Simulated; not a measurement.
# Gd4Zn2P4, PBE +U: a self-consistent calculation at fixed positions

Program: an electronic-structure code (development build), plane waves with its own PAW datasets. The cell is a known structure type with other elements put in, then strained and with its atoms displaced. It was generated, and needn't be a real material.

## Input

Lengths are in Å, energies in eV and positions fractional. Keys for the starting density, mixing and convergence are left out.

```yaml
crystal:
  lattice:
    - [-0.000324, 0.000896, 6.014668]
    - [6.363793, 0.000245, -0.000343]
    - [3.182297, 6.170306, -3.006586]
  atoms:
    - { symbol: Gd, position: [0.365565, 0.82717, 0.737916] }
    - { symbol: Gd, position: [0.657864, 0.160569, 0.299554] }
    - { symbol: Gd, position: [0.149218, 0.524376, 0.285325] }
    - { symbol: Gd, position: [0.83526, 0.460949, 0.700397] }
    - { symbol: Zn, position: [0.255868, 0.002914, 0.006502] }
    - { symbol: Zn, position: [0.73653, 0.006647, 0.97803] }
    - { symbol: P, position: [0.094537, 0.082584, 0.20254] }
    - { symbol: P, position: [0.886912, 0.945046, 0.761322] }
    - { symbol: P, position: [0.393458, 0.308114, 0.794877] }
    - { symbol: P, position: [0.58899, 0.693727, 0.19192] }
kpoints:
  mp_grid: { grid: [4, 3, 3], shift: [0.0, 0.0, 0.5] }
magnetization:
  spin_polarized: true
scf:
  occupations: { method: methfessel_paxton, width: 0.0556 }
hamiltonian:
  pseudopotentials: { kind: paw }
  xc: pbe
  hubbard:
    projectors: all-electron-ortho-atomic
    sites: [{ species: Gd, l: f, u_eff: 5.31 }]
basis:
  ecutwfc: 420
```

## Result

- Free energy: -46996.5761 eV per cell, -4699.6576 eV per atom (its zero depends on the PAW datasets)
- Energy extrapolated to zero smearing: -46996.5763 eV per cell
- Valence electrons: 116
- k-points at the start of the run: 19
- Spin: collinear
- Total spin moment of the cell: about 31.1 μB

Electrons near each atom are the smooth valence density's integral over a sphere (radii in Å: Gd 1.40, Zn 1.40, P 1.39). The spheres may overlap, only waves up to 11 Å⁻¹ are summed, and the values aren't ionic charges. The spin moments are the program's own, from other spheres that don't overlap.

| Atom | Electrons | Spin moment, μB |
|---|---|---|
| Gd 1 | 15.64 | 7.21 |
| Gd 2 | 15.63 | 7.24 |
| Gd 3 | 15.59 | 7.36 |
| Gd 4 | 15.60 | 7.30 |
| Zn 5 | 11.85 | 0.02 |
| Zn 6 | 11.82 | 0.02 |
| P 7 | 4.57 | -0.05 |
| P 8 | 4.59 | -0.05 |
| P 9 | 4.58 | -0.05 |
| P 10 | 4.60 | -0.05 |

Long-wave Fourier components of the smooth valence density, as its integral over the cell times exp(-iG·r), in electrons:

| h k l | d, Å | Re | Im |
|---|---|---|---|
| 0 0 1 | 6.171 | 11.6 | 1.66 |
| 0 1 1 | 5.656 | 10.5 | 4.03 |
| 0 1 0 | 5.656 | 11.3 | -2.03 |
| 1 0 0 | 5.407 | -3.09 | 2.09 |
| 1 0 -1 | 5.406 | 0.00 | -1.19 |
| 1 -1 -1 | 4.372 | -3.65 | 0.68 |
| 1 1 0 | 4.371 | 0.73 | -1.50 |
| 1 -1 0 | 3.567 | -32.3 | 3.51 |
| 1 1 1 | 3.567 | 31.2 | -0.67 |
| 1 -1 -2 | 3.567 | 36.0 | 0.94 |
| 1 1 -1 | 3.566 | -32.1 | -3.58 |
| 0 1 2 | 3.455 | 30.9 | 3.79 |
| 0 1 -1 | 3.455 | 34.6 | 0.97 |
| 1 0 1 | 3.396 | -4.95 | -6.39 |

This state isn't known to be the ground state.
